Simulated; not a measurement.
# Te8F4Cu4, r2SCAN +U: a self-consistent calculation at fixed positions

Program: an electronic-structure code (development build), plane waves with its own PAW datasets. The cell is a known structure type with other elements put in, at an estimated volume. It was generated, and needn't be a real material.

## Input

Lengths are in Å, energies in eV and positions fractional. Keys for the starting density, mixing and convergence are left out.

```yaml
crystal:
  lattice:
    - [7.853747, 0.0, 0.0]
    - [0.0, 4.453931, 0.0]
    - [-2.737047, 0.0, 10.553895]
  atoms:
    - { symbol: Te, position: [0.6378, 0.4971, 0.3535] }
    - { symbol: Te, position: [0.8622, 0.9971, 0.1465] }
    - { symbol: Te, position: [0.3622, 0.5029, 0.6465] }
    - { symbol: Te, position: [0.1378, 0.0029, 0.8535] }
    - { symbol: F, position: [0.2967, 0.8887, 0.3929] }
    - { symbol: F, position: [0.2033, 0.3887, 0.1071] }
    - { symbol: F, position: [0.7033, 0.1113, 0.6071] }
    - { symbol: F, position: [0.7967, 0.6113, 0.8929] }
    - { symbol: Te, position: [0.9299, 0.2776, 0.3543] }
    - { symbol: Te, position: [0.5701, 0.7776, 0.1457] }
    - { symbol: Te, position: [0.0701, 0.7224, 0.6457] }
    - { symbol: Te, position: [0.4299, 0.2224, 0.8543] }
    - { symbol: Cu, position: [0.4368, 0.1341, 0.2489] }
    - { symbol: Cu, position: [0.0632, 0.6341, 0.2511] }
    - { symbol: Cu, position: [0.5632, 0.8659, 0.7511] }
    - { symbol: Cu, position: [0.9368, 0.3659, 0.7489] }
kpoints:
  mp_grid: { grid: [3, 4, 2], shift: [0.0, 0.0, 0.0] }
magnetization:
  spin_polarized: false
scf:
  occupations: { method: fermi_dirac }
  lower_state_search: "off"
hamiltonian:
  pseudopotentials: { kind: paw }
  xc: r2scan
  hubbard:
    projectors: all-electron-ortho-atomic
    sites: [{ species: Cu, l: d, u: 2.81, j: 0.58 }]
basis:
  ecutwfc: 500
```

## Result

- Free energy: -85713.6131 eV per cell, -5357.1008 eV per atom (its zero depends on the PAW datasets)
- Energy extrapolated to zero smearing: -85713.6129 eV per cell
- Valence electrons: 232
- k-points at the start of the run: 12
- Spin: not polarised

Electrons near each atom are the smooth valence density's integral over a sphere (radii in Å: Te 1.40, F 0.96, Cu 1.40). The spheres may overlap, only waves up to 11 Å⁻¹ are summed, and the values aren't ionic charges.

| Atom | Electrons |
|---|---|
| Te 1 | 14.37 |
| Te 2 | 14.37 |
| Te 3 | 14.37 |
| Te 4 | 14.37 |
| F 5 | 6.62 |
| F 6 | 6.62 |
| F 7 | 6.62 |
| F 8 | 6.62 |
| Te 9 | 14.40 |
| Te 10 | 14.40 |
| Te 11 | 14.40 |
| Te 12 | 14.40 |
| Cu 13 | 18.64 |
| Cu 14 | 18.64 |
| Cu 15 | 18.64 |
| Cu 16 | 18.64 |

Eigenvalues of the Hubbard occupation matrices (for one spin):

- Cu 13 3d: 0.97 0.98 0.99 0.99 0.99
- Cu 14 3d: 0.97 0.98 0.99 0.99 0.99
- Cu 15 3d: 0.97 0.98 0.99 0.99 0.99
- Cu 16 3d: 0.97 0.98 0.99 0.99 0.99

Long-wave Fourier components of the smooth valence density, as its integral over the cell times exp(-iG·r), in electrons:

| h k l | d, Å | Re | Im |
|---|---|---|---|
| 1 0 -1 | 7.067 | -12.9 | 0.00 |
| 1 0 1 | 5.544 | 4.76 | 0.00 |
| 0 0 2 | 5.277 | -90.2 | 0.00 |
| 0 1 1 | 4.104 | 18.0 | 0.00 |
| 0 1 -1 | 4.104 | 18.0 | 0.00 |
| 1 1 0 | 3.843 | -22.8 | 0.00 |
| 1 -1 0 | 3.843 | -22.8 | 0.00 |
| 2 0 0 | 3.801 | 45.7 | 0.00 |
| 1 1 -1 | 3.768 | -33.7 | 0.00 |
| 1 -1 -1 | 3.768 | 33.7 | 0.00 |
| 1 0 -3 | 3.550 | -13.8 | 0.00 |
| 2 0 -2 | 3.534 | -49.9 | 0.00 |
| 1 1 1 | 3.472 | -11.6 | 0.00 |
| 1 -1 1 | 3.472 | 11.6 | 0.00 |

This state isn't known to be the ground state.
